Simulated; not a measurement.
# Lu2Sc2Se6, HSE06: a self-consistent calculation at fixed positions

Program: an electronic-structure code (development build), plane waves with its own PAW datasets. The cell is a known structure type with other elements put in, then strained and with its atoms displaced. It was generated, and needn't be a real material.

## Input

Lengths are in Å, energies in eV and positions fractional. Keys for the starting density, mixing and convergence are left out.

```yaml
crystal:
  lattice:
    - [3.97967, -0.041474, -0.075549]
    - [2.056802, -6.398648, -0.071723]
    - [0.184943, -0.05147, -9.750554]
  atoms:
    - { symbol: Lu, position: [0.729929, 0.504193, 0.765437] }
    - { symbol: Lu, position: [0.24378, 0.490416, 0.266271] }
    - { symbol: Sc, position: [0.001493, 0.003648, 0.997953] }
    - { symbol: Sc, position: [0.976956, 0.001359, 0.505375] }
    - { symbol: Se, position: [0.353993, 0.266955, 0.935072] }
    - { symbol: Se, position: [0.656552, 0.686889, 0.451251] }
    - { symbol: Se, position: [0.628754, 0.701334, 0.063346] }
    - { symbol: Se, position: [0.322647, 0.282811, 0.550676] }
    - { symbol: Se, position: [0.089988, 0.818893, 0.756412] }
    - { symbol: Se, position: [0.89825, 0.160343, 0.264929] }
kpoints:
  mp_grid: { grid: [4, 2, 1], shift: [0, 0, 0] }
magnetization:
  spin_polarized: false
scf:
  occupations: { method: fermi_dirac, width: 0.0173 }
hamiltonian:
  pseudopotentials: { kind: paw }
  xc: hse06
basis:
  ecutwfc: 420
```

## Result

The hybrid ran on the mesh above. Its free energy and density were then corrected to a 5×3×2 mesh, by adding the change that a PBE run showed between the two meshes.

- Free energy: -66577.9745 eV per cell, -6657.7975 eV per atom (its zero depends on the PAW datasets)
- Valence electrons: 168
- k-points at the start of the run: 6
- Spin: not polarised

Electrons near each atom are the smooth valence density's integral over a sphere (radii in Å: Lu 1.40, Sc 1.40, Se 1.40). The spheres may overlap, only waves up to 11 Å⁻¹ are summed, and the values aren't ionic charges.

| Atom | Electrons |
|---|---|
| Lu 1 | 22.61 |
| Lu 2 | 22.62 |
| Sc 3 | 9.37 |
| Sc 4 | 9.39 |
| Se 5 | 15.14 |
| Se 6 | 15.08 |
| Se 7 | 15.07 |
| Se 8 | 15.09 |
| Se 9 | 15.20 |
| Se 10 | 15.17 |

Long-wave Fourier components of the smooth valence density, as its integral over the cell times exp(-iG·r), in electrons:

| h k l | d, Å | Re | Im |
|---|---|---|---|
| 0 0 1 | 9.745 | -1.94 | 0.84 |
| 0 1 0 | 6.377 | -26.7 | -1.53 |
| 0 1 1 | 5.360 | -5.27 | 2.53 |
| 0 1 -1 | 5.311 | 9.81 | 1.39 |
| 0 0 2 | 4.872 | -10.3 | 11.6 |
| 0 1 2 | 3.890 | 36.1 | -6.95 |
| 0 1 -2 | 3.853 | 26.2 | 4.70 |
| 1 1 0 | 3.819 | 4.84 | -2.07 |
| 1 0 0 | 3.775 | 4.71 | -0.10 |
| 1 1 1 | 3.604 | 15.1 | -3.08 |
| 1 0 1 | 3.559 | -13.3 | 0.10 |
| 1 1 -1 | 3.509 | -11.3 | -4.52 |
| 1 0 -1 | 3.481 | 5.85 | 3.12 |
| 0 0 3 | 3.248 | -3.35 | 0.86 |

This state isn't known to be the ground state.
